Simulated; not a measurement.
# ErZn9Ce2, PBE: a self-consistent calculation at fixed positions

Program: an electronic-structure code (development build), plane waves with its own PAW datasets. The cell is a crystal's, with a point defect. It was generated, and needn't be a real material.

## Input

Lengths are in Å, energies in eV and positions fractional. Keys for the starting density, mixing and convergence are left out.

```yaml
crystal:
  lattice:
    - [2.771026, 4.774161, 0.013786]
    - [-2.75183, 4.775613, 4.369569]
    - [2.765956, -4.7587, 4.359937]
  atoms:
    - { symbol: Er, position: [0.496521, 0.492026, 0.987697] }
    - { symbol: Zn, position: [0.515408, 0.997316, 0.513435] }
    - { symbol: Zn, position: [0.497128, 0.246627, 0.244897] }
    - { symbol: Zn, position: [0.50205, 0.740418, 0.759699] }
    - { symbol: Zn, position: [0.011957, 0.489997, 0.998498] }
    - { symbol: Zn, position: [0.987686, 0.992633, 0.498746] }
    - { symbol: Ce, position: [0.996866, 0.00271, 0.997641] }
    - { symbol: Ce, position: [0.980866, 0.497627, 0.48441] }
    - { symbol: Zn, position: [0.33962, 0.65677, 0.337939] }
    - { symbol: Zn, position: [0.347074, 0.155571, 0.831715] }
    - { symbol: Zn, position: [0.678074, 0.83886, 0.164061] }
    - { symbol: Zn, position: [0.678703, 0.327121, 0.667508] }
kpoints:
  mp_grid: { grid: [4, 3, 3], shift: [0.5, 0.0, 0.5] }
magnetization:
  spin_polarized: false
scf:
  occupations: { method: fermi_dirac }
  lower_state_search: "off"
hamiltonian:
  pseudopotentials: { kind: paw }
  xc: pbe
basis:
  ecutwfc: 420
```

## Result

- Free energy: -55110.1683 eV per cell, -4592.5140 eV per atom (its zero depends on the PAW datasets)
- Energy extrapolated to zero smearing: -55109.6595 eV per cell
- Valence electrons: 154
- k-points at the start of the run: 18
- Spin: not polarised

Electrons near each atom are the smooth valence density's integral over a sphere (radii in Å: Er 1.40, Zn 1.40, Ce 1.40). The spheres may overlap, only waves up to 11 Å⁻¹ are summed, and the values aren't ionic charges.

| Atom | Electrons |
|---|---|
| Er 1 | 20.34 |
| Zn 2 | 11.24 |
| Zn 3 | 11.37 |
| Zn 4 | 11.35 |
| Zn 5 | 11.41 |
| Zn 6 | 11.28 |
| Ce 7 | 9.31 |
| Ce 8 | 9.30 |
| Zn 9 | 11.36 |
| Zn 10 | 11.43 |
| Zn 11 | 11.40 |
| Zn 12 | 11.45 |

Long-wave Fourier components of the smooth valence density, as its integral over the cell times exp(-iG·r), in electrons:

| h k l | d, Å | Re | Im |
|---|---|---|---|
| 0 0 1 | 6.449 | 9.69 | 2.00 |
| 0 1 0 | 6.443 | -8.42 | -1.67 |
| 1 0 0 | 4.790 | -33.0 | 3.10 |
| 0 1 -1 | 4.779 | -31.8 | -2.00 |
| 1 1 -1 | 4.771 | -18.5 | -1.28 |
| 1 1 0 | 4.676 | 8.05 | 3.58 |
| 1 0 -1 | 4.655 | -8.47 | 0.21 |
| 0 1 1 | 4.365 | -13.0 | -1.28 |
| 1 0 1 | 3.350 | -7.96 | -5.36 |
| 1 -1 0 | 3.340 | 6.41 | 1.89 |
| 1 2 -1 | 3.335 | -5.86 | -2.81 |
| 1 1 -2 | 3.329 | 4.70 | -1.73 |
| 1 1 1 | 3.234 | 17.1 | 2.10 |
| 1 2 0 | 3.227 | 1.63 | 2.85 |

This state isn't known to be the ground state.
